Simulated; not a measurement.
# K3Pt3As2, r2SCAN: a self-consistent calculation at fixed positions

Program: an electronic-structure code (development build), plane waves with its own PAW datasets. The cell is a known structure type with other elements put in, then strained and with its atoms displaced. It was generated, and needn't be a real material.

## Input

Lengths are in Å, energies in eV and positions fractional. Keys for the starting density, mixing and convergence are left out.

```yaml
crystal:
  lattice:
    - [2.911507, 5.060578, -0.000827]
    - [-2.918697, 5.064729, -0.006534]
    - [-2.90952, 1.684575, 6.931077]
  atoms:
    - { symbol: K, position: [0.496318, 0.015043, 0.491355] }
    - { symbol: Pt, position: [0.50346, 0.490238, 0.994375] }
    - { symbol: Pt, position: [0.011927, 0.478976, 0.003155] }
    - { symbol: Pt, position: [0.496293, 0.993647, 0.006664] }
    - { symbol: K, position: [0.095876, 0.824911, 0.272135] }
    - { symbol: K, position: [0.912859, 0.198547, 0.725478] }
    - { symbol: As, position: [0.754189, 0.485712, 0.271114] }
    - { symbol: As, position: [0.242051, 0.517106, 0.731383] }
kpoints:
  mp_grid: { grid: [4, 4, 3], shift: [0.0, 0.0, 0.5] }
magnetization:
  spin_polarized: false
scf:
  occupations: { method: fermi_dirac, width: 0.0665 }
  lower_state_search: "off"
hamiltonian:
  pseudopotentials: { kind: paw }
  xc: r2scan
basis:
  ecutwfc: 500
```

## Result

- Free energy: -51971.0786 eV per cell, -6496.3848 eV per atom (its zero depends on the PAW datasets)
- Energy extrapolated to zero smearing: -51971.0448 eV per cell
- Valence electrons: 111
- k-points at the start of the run: 26
- Spin: not polarised

Electrons near each atom are the smooth valence density's integral over a sphere (radii in Å: K 1.40, Pt 1.40, As 1.40). The spheres may overlap, only waves up to 11 Å⁻¹ are summed, and the values aren't ionic charges.

| Atom | Electrons |
|---|---|
| K 1 | 7.81 |
| Pt 2 | 16.92 |
| Pt 3 | 16.92 |
| Pt 4 | 16.91 |
| K 5 | 7.88 |
| K 6 | 7.88 |
| As 7 | 14.19 |
| As 8 | 14.24 |

Long-wave Fourier components of the smooth valence density, as its integral over the cell times exp(-iG·r), in electrons:

| h k l | d, Å | Re | Im |
|---|---|---|---|
| 0 0 1 | 6.935 | 35.5 | -0.86 |
| 1 1 0 | 4.921 | -8.68 | -1.87 |
| 0 1 1 | 4.910 | -8.98 | -3.64 |
| 1 0 0 | 4.908 | -9.08 | -1.60 |
| 0 1 0 | 4.551 | -27.1 | -2.99 |
| 1 1 1 | 4.550 | -26.6 | -0.31 |
| 1 0 -1 | 4.541 | -26.8 | -1.80 |
| 1 1 -1 | 3.631 | 7.43 | -1.88 |
| 1 0 1 | 3.625 | 7.54 | -0.45 |
| 0 1 2 | 3.621 | 8.10 | -3.43 |
| 0 0 2 | 3.468 | 9.91 | 0.16 |
| 0 1 -1 | 3.217 | -22.1 | 0.54 |
| 1 1 2 | 3.212 | -22.8 | 1.96 |
| 1 0 -2 | 3.210 | -22.2 | 0.42 |

This state isn't known to be the ground state.
